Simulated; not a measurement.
# Si3C2Y2, PBE: a self-consistent calculation at fixed positions

Program: an electronic-structure code (development build), plane waves with its own PAW datasets. The cell is a known structure type with other elements put in, then strained and with its atoms displaced. It was generated, and needn't be a real material.

## Input

Lengths are in Å, energies in eV and positions fractional. Keys for the starting density, mixing and convergence are left out.

```yaml
crystal:
  lattice:
    - [3.710817, -0.002215, -0.005425]
    - [1.859885, -7.49284, -0.015792]
    - [0.005785, -0.0069, -3.954981]
  atoms:
    - { symbol: Si, position: [0.981954, 0.989602, 0.047344] }
    - { symbol: C, position: [0.10611, 0.778169, 0.01666] }
    - { symbol: C, position: [0.932874, 0.208969, 0.943978] }
    - { symbol: Si, position: [0.219203, 0.539868, 0.980145] }
    - { symbol: Si, position: [0.791666, 0.441314, 0.983327] }
    - { symbol: "Y", position: [0.344194, 0.265547, 0.482976] }
    - { symbol: "Y", position: [0.606597, 0.730051, 0.508411] }
kpoints:
  mp_grid: { grid: [5, 3, 5], shift: [0.0, 0.5, 0.5] }
magnetization:
  spin_polarized: false
scf:
  occupations: { method: fermi_dirac, width: 0.1437 }
  lower_state_search: "off"
hamiltonian:
  pseudopotentials: { kind: paw }
  xc: pbe
basis:
  ecutwfc: 420
```

## Result

- Free energy: -10104.9390 eV per cell, -1443.5627 eV per atom (its zero depends on the PAW datasets)
- Energy extrapolated to zero smearing: -10104.8571 eV per cell
- Valence electrons: 42
- k-points at the start of the run: 38
- Spin: not polarised

Electrons near each atom are the smooth valence density's integral over a sphere (radii in Å: Si 1.40, C 1.06, Y 1.40). The spheres may overlap, only waves up to 11 Å⁻¹ are summed, and the values aren't ionic charges.

| Atom | Electrons |
|---|---|
| Si 1 | 4.58 |
| C 2 | 4.19 |
| C 3 | 4.10 |
| Si 4 | 4.72 |
| Si 5 | 4.79 |
| Y 6 | 8.98 |
| Y 7 | 8.92 |

Long-wave Fourier components of the smooth valence density, as its integral over the cell times exp(-iG·r), in electrons:

| h k l | d, Å | Re | Im |
|---|---|---|---|
| 0 1 0 | 7.492 | -3.56 | -0.14 |
| 0 0 1 | 3.955 | -2.09 | 0.21 |
| 0 2 0 | 3.746 | -13.4 | -0.19 |
| 1 1 0 | 3.603 | -2.42 | -1.41 |
| 1 0 0 | 3.601 | -1.25 | -1.80 |
| 0 1 1 | 3.503 | 1.26 | -0.52 |
| 0 1 -1 | 3.493 | 0.65 | 0.78 |
| 1 2 0 | 2.980 | 6.00 | 1.93 |
| 1 -1 0 | 2.977 | 6.76 | 1.59 |
| 0 2 1 | 2.724 | 7.92 | -0.01 |
| 0 2 -1 | 2.715 | 6.44 | 0.59 |
| 1 1 1 | 2.668 | 10.7 | 1.36 |
| 1 0 1 | 2.665 | 9.65 | 0.94 |
| 1 0 -1 | 2.660 | 11.5 | 0.04 |

This state isn't known to be the ground state.
